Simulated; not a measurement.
# IrLiIn2, a composed functional: a self-consistent calculation at fixed positions

Program: an electronic-structure code (development build), plane waves with its own PAW datasets. The cell is strained, with displaced atoms. It was generated, and needn't be a real material.

## Input

Lengths are in Å, energies in eV and positions fractional. Keys for the starting density, mixing and convergence are left out.

```yaml
crystal:
  lattice:
    - [-0.049367, 3.302192, 3.185197]
    - [3.165154, -0.011245, 3.147075]
    - [3.110135, 3.20905, 0.043774]
  atoms:
    - { symbol: Ir, position: [0.962839, 0.95943, 0.026896], spin: 1.0 }
    - { symbol: Li, position: [0.544788, 0.508062, 0.482606] }
    - { symbol: In, position: [0.228903, 0.28265, 0.226601] }
    - { symbol: In, position: [0.754823, 0.773837, 0.74438] }
kpoints:
  mp_grid: { grid: [3, 3, 3], shift: [0, 0, 0] }
magnetization:
  spin_polarized: true
scf:
  occupations: { method: fermi_dirac }
hamiltonian:
  pseudopotentials: { kind: paw }
  xc: { preset: r2scan0, exx: 0.152 }
basis:
  ecutwfc: 500
```

## Result

The hybrid ran on the mesh above. Its free energy and density were then corrected to a 5×5×5 mesh, by adding the change that an r2SCAN run showed between the two meshes.

- Free energy: -23375.9530 eV per cell, -5843.9883 eV per atom (its zero depends on the PAW datasets)
- Valence electrons: 46
- k-points at the start of the run: 14
- Spin: collinear
- Total spin moment of the cell: about 0.3 μB

Electrons near each atom are the smooth valence density's integral over a sphere (radii in Å: Ir 1.40, Li 1.40, In 1.40). The spheres may overlap, only waves up to 11 Å⁻¹ are summed, and the values aren't ionic charges. The spin moments are the program's own, from other spheres that don't overlap.

| Atom | Electrons | Spin moment, μB |
|---|---|---|
| Ir 1 | 16.25 | 0.10 |
| Li 2 | 3.03 | 0.01 |
| In 3 | 11.70 | 0.01 |
| In 4 | 11.73 | 0.01 |

Long-wave Fourier components of the smooth valence density, as its integral over the cell times exp(-iG·r), in electrons:

| h k l | d, Å | Re | Im |
|---|---|---|---|
| 1 0 0 | 3.749 | 11.2 | 3.51 |
| 0 1 0 | 3.691 | 9.01 | 3.27 |
| 1 1 1 | 3.675 | 7.37 | 4.34 |
| 0 0 1 | 3.608 | 10.5 | -2.16 |
| 1 0 1 | 3.259 | -3.14 | -1.94 |
| 0 1 1 | 3.161 | -3.32 | 2.40 |
| 1 1 0 | 3.143 | -4.56 | 6.31 |
| 1 -1 0 | 2.307 | 19.8 | 2.06 |
| 2 1 1 | 2.292 | 18.6 | 3.13 |
| 0 1 -1 | 2.234 | 18.3 | -0.36 |
| 1 1 2 | 2.233 | 19.1 | 1.46 |
| 1 2 1 | 2.232 | 17.9 | 0.96 |
| 1 0 -1 | 2.226 | 18.6 | 1.61 |
| 2 0 1 | 1.985 | 1.98 | 1.88 |

This state isn't known to be the ground state.
